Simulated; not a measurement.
# GeHo, r2SCAN: a self-consistent calculation at fixed positions

Program: an electronic-structure code (development build), plane waves with its own PAW datasets. The cell is a known structure type with other elements put in, at an estimated volume. It was generated, and needn't be a real material.

## Input

Lengths are in Å, energies in eV and positions fractional. Keys for the starting density, mixing and convergence are left out.

```yaml
crystal:
  lattice:
    - [3.71653, 0.0, 0.0]
    - [0.0, 3.71653, 0.0]
    - [0.0, 0.0, 3.71653]
  atoms:
    - { symbol: Ge, position: [0.0, 0.0, 0.0] }
    - { symbol: Ho, position: [0.5, 0.5, 0.5] }
kpoints:
  mp_grid: { grid: [5, 5, 5], shift: [0.0, 0.0, 0.0] }
magnetization:
  spin_polarized: false
scf:
  occupations: { method: cold, width: 0.0153 }
hamiltonian:
  pseudopotentials: { kind: paw }
  xc: r2scan
basis:
  ecutwfc: 500
```

## Result

- Free energy: -15631.9301 eV per cell, -7815.9651 eV per atom (its zero depends on the PAW datasets)
- Energy extrapolated to zero smearing: -15631.9293 eV per cell
- Valence electrons: 35
- k-points at the start of the run: 63 (the crystal's symmetry wasn't imposed)
- Spin: not polarised

Electrons near each atom are the smooth valence density's integral over a sphere (radii in Å: Ge 1.40, Ho 1.40). The spheres may overlap, only waves up to 11 Å⁻¹ are summed, and the values aren't ionic charges.

| Atom | Electrons |
|---|---|
| Ge 1 | 12.88 |
| Ho 2 | 18.87 |

Long-wave Fourier components of the smooth valence density, as the integral over the cell of the density times exp(-iG·r), in electrons:

| h k l | d, Å | Re | Im |
|---|---|---|---|
| 0 0 1 | 3.716 | -4.47 | 0.00 |
| 0 1 0 | 3.716 | -4.48 | 0.00 |
| 1 0 0 | 3.716 | -4.48 | 0.00 |
| 0 1 1 | 2.628 | 21.2 | 0.00 |
| 0 1 -1 | 2.628 | 21.2 | 0.00 |
| 1 0 1 | 2.628 | 21.2 | 0.00 |
| 1 0 -1 | 2.628 | 21.2 | 0.00 |
| 1 1 0 | 2.628 | 21.2 | 0.00 |
| 1 -1 0 | 2.628 | 21.2 | 0.00 |
| 1 1 1 | 2.146 | -2.69 | 0.00 |
| 1 1 -1 | 2.146 | -2.69 | 0.00 |
| 1 -1 1 | 2.146 | -2.70 | 0.00 |
| 1 -1 -1 | 2.146 | -2.70 | 0.00 |
| 0 0 2 | 1.858 | 15.4 | 0.00 |

This state isn't known to be the ground state. Spin polarisation was switched off, and a magnetic state may lie much lower.
